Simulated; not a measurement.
# La3Mg3Tl3, a composed functional: a self-consistent calculation at fixed positions

Program: an electronic-structure code (development build), plane waves with its own PAW datasets. The cell is disordered. It was generated, and needn't be a real material.

## Input

Lengths are in Å, energies in eV and positions fractional. Keys for the starting density, mixing and convergence are left out.

```yaml
crystal:
  lattice:
    - [5.511515, -0.80897, 0.576685]
    - [0.841231, 6.889576, -0.288134]
    - [1.267177, 0.76368, 6.797434]
  atoms:
    - { symbol: La, position: [0.445529, 0.158882, 0.279678] }
    - { symbol: La, position: [0.248026, 0.491389, 0.933251] }
    - { symbol: La, position: [0.970252, 0.499463, 0.481785] }
    - { symbol: Mg, position: [0.705402, 0.800996, 0.77671] }
    - { symbol: Mg, position: [0.690041, 0.5781, 0.127442] }
    - { symbol: Mg, position: [0.561767, 0.171058, 0.702138] }
    - { symbol: Tl, position: [0.929497, 0.937118, 0.309656] }
    - { symbol: Tl, position: [0.468177, 0.730818, 0.483934] }
    - { symbol: Tl, position: [0.928215, 0.102817, 0.921976] }
kpoints:
  mp_grid: { grid: [4, 3, 3], shift: [0.5, 0.5, 0.0] }
magnetization:
  spin_polarized: false
scf:
  occupations: { method: fermi_dirac }
  lower_state_search: "off"
hamiltonian:
  pseudopotentials: { kind: paw }
  xc: { exchange: r2scan, correlation: pbe }
basis:
  ecutwfc: 500
```

## Result

- Free energy: -58939.6905 eV per cell, -6548.8545 eV per atom (its zero depends on the PAW datasets)
- Energy extrapolated to zero smearing: -58939.5755 eV per cell
- Valence electrons: 102
- k-points at the start of the run: 18
- Spin: not polarised

Electrons near each atom are the smooth valence density's integral over a sphere (radii in Å: La 1.40, Mg 1.40, Tl 1.40). The spheres may overlap, only waves up to 11 Å⁻¹ are summed, and the values aren't ionic charges.

| Atom | Electrons |
|---|---|
| La 1 | 8.26 |
| La 2 | 8.26 |
| La 3 | 8.25 |
| Mg 4 | 9.05 |
| Mg 5 | 9.04 |
| Mg 6 | 8.95 |
| Tl 7 | 11.46 |
| Tl 8 | 11.51 |
| Tl 9 | 11.40 |

Long-wave Fourier components of the smooth valence density, as its integral over the cell times exp(-iG·r), in electrons:

| h k l | d, Å | Re | Im |
|---|---|---|---|
| 0 1 0 | 6.908 | 4.51 | 5.91 |
| 0 0 1 | 6.675 | -2.54 | -1.18 |
| 1 0 0 | 5.394 | -4.66 | 17.9 |
| 0 1 1 | 5.064 | 2.53 | -8.68 |
| 1 0 1 | 4.883 | 5.64 | -2.13 |
| 0 1 -1 | 4.574 | -5.13 | -10.7 |
| 1 -1 0 | 4.368 | 12.2 | 11.3 |
| 1 1 0 | 4.143 | -2.94 | 5.25 |
| 1 1 1 | 4.035 | 0.86 | -2.18 |
| 1 -1 1 | 3.941 | 0.56 | -3.74 |
| 1 0 -1 | 3.735 | 10.7 | 8.72 |
| 0 2 0 | 3.454 | 1.97 | -15.9 |
| 1 -1 -1 | 3.423 | 24.7 | 10.4 |
| 0 0 2 | 3.337 | -3.93 | 10.3 |

This state isn't known to be the ground state.
